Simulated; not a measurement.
# Ni2LiGe, BLYP: a self-consistent calculation at fixed positions

Program: an electronic-structure code (development build), plane waves with its own PAW datasets. The cell is a known structure type with other elements put in, then strained and with its atoms displaced. It was generated, and needn't be a real material.

## Input

Lengths are in Å, energies in eV and positions fractional. Keys for the starting density, mixing and convergence are left out.

```yaml
crystal:
  lattice:
    - [0.029029, 2.920952, 2.8517]
    - [2.842543, 0.008749, 2.871979]
    - [2.786776, 2.885464, 0.064517]
  atoms:
    - { symbol: Ni, position: [0.225816, 0.268212, 0.2524] }
    - { symbol: Ni, position: [0.751535, 0.746389, 0.766167] }
    - { symbol: Li, position: [0.500233, 0.526585, 0.470907] }
    - { symbol: Ge, position: [0.977639, 0.005819, 0.002675] }
kpoints:
  mp_grid: { grid: [6, 5, 6], shift: [0.5, 0.0, 0.5] }
magnetization:
  spin_polarized: false
scf:
  occupations: { method: fermi_dirac }
  lower_state_search: "off"
hamiltonian:
  pseudopotentials: { kind: paw }
  xc: blyp
basis:
  ecutwfc: 420
```

## Result

- Free energy: -16207.8861 eV per cell, -4051.9715 eV per atom (its zero depends on the PAW datasets)
- Energy extrapolated to zero smearing: -16207.8479 eV per cell
- Valence electrons: 53
- k-points at the start of the run: 90
- Spin: not polarised

Electrons near each atom are the smooth valence density's integral over a sphere (radii in Å: Ni 1.38, Li 1.40, Ge 1.40). The spheres may overlap, only waves up to 11 Å⁻¹ are summed, and the values aren't ionic charges.

| Atom | Electrons |
|---|---|
| Ni 1 | 17.75 |
| Ni 2 | 17.77 |
| Li 3 | 3.39 |
| Ge 4 | 13.31 |

Long-wave Fourier components of the smooth valence density, as the integral over the cell of the density times exp(-iG·r), in electrons:

| h k l | d, Å | Re | Im |
|---|---|---|---|
| 1 1 1 | 3.321 | 6.58 | 0.91 |
| 0 1 0 | 3.308 | 6.26 | 0.06 |
| 1 0 0 | 3.274 | 10.4 | 1.59 |
| 0 0 1 | 3.221 | 9.34 | -0.61 |
| 1 0 1 | 2.898 | -15.4 | 1.19 |
| 1 1 0 | 2.828 | -15.4 | -0.01 |
| 0 1 1 | 2.799 | -15.1 | 2.29 |
| 2 1 1 | 2.040 | 29.8 | 2.49 |
| 1 -1 0 | 2.023 | 29.5 | 3.99 |
| 1 2 1 | 2.020 | 29.9 | -1.53 |
| 0 1 -1 | 2.009 | 29.6 | -0.39 |
| 1 1 2 | 2.004 | 29.5 | -1.11 |
| 1 0 -1 | 1.960 | 28.9 | 3.52 |
| 2 1 2 | 1.746 | 8.29 | 1.03 |

This state isn't known to be the ground state. Spin polarisation was switched off, and a magnetic state may lie much lower.
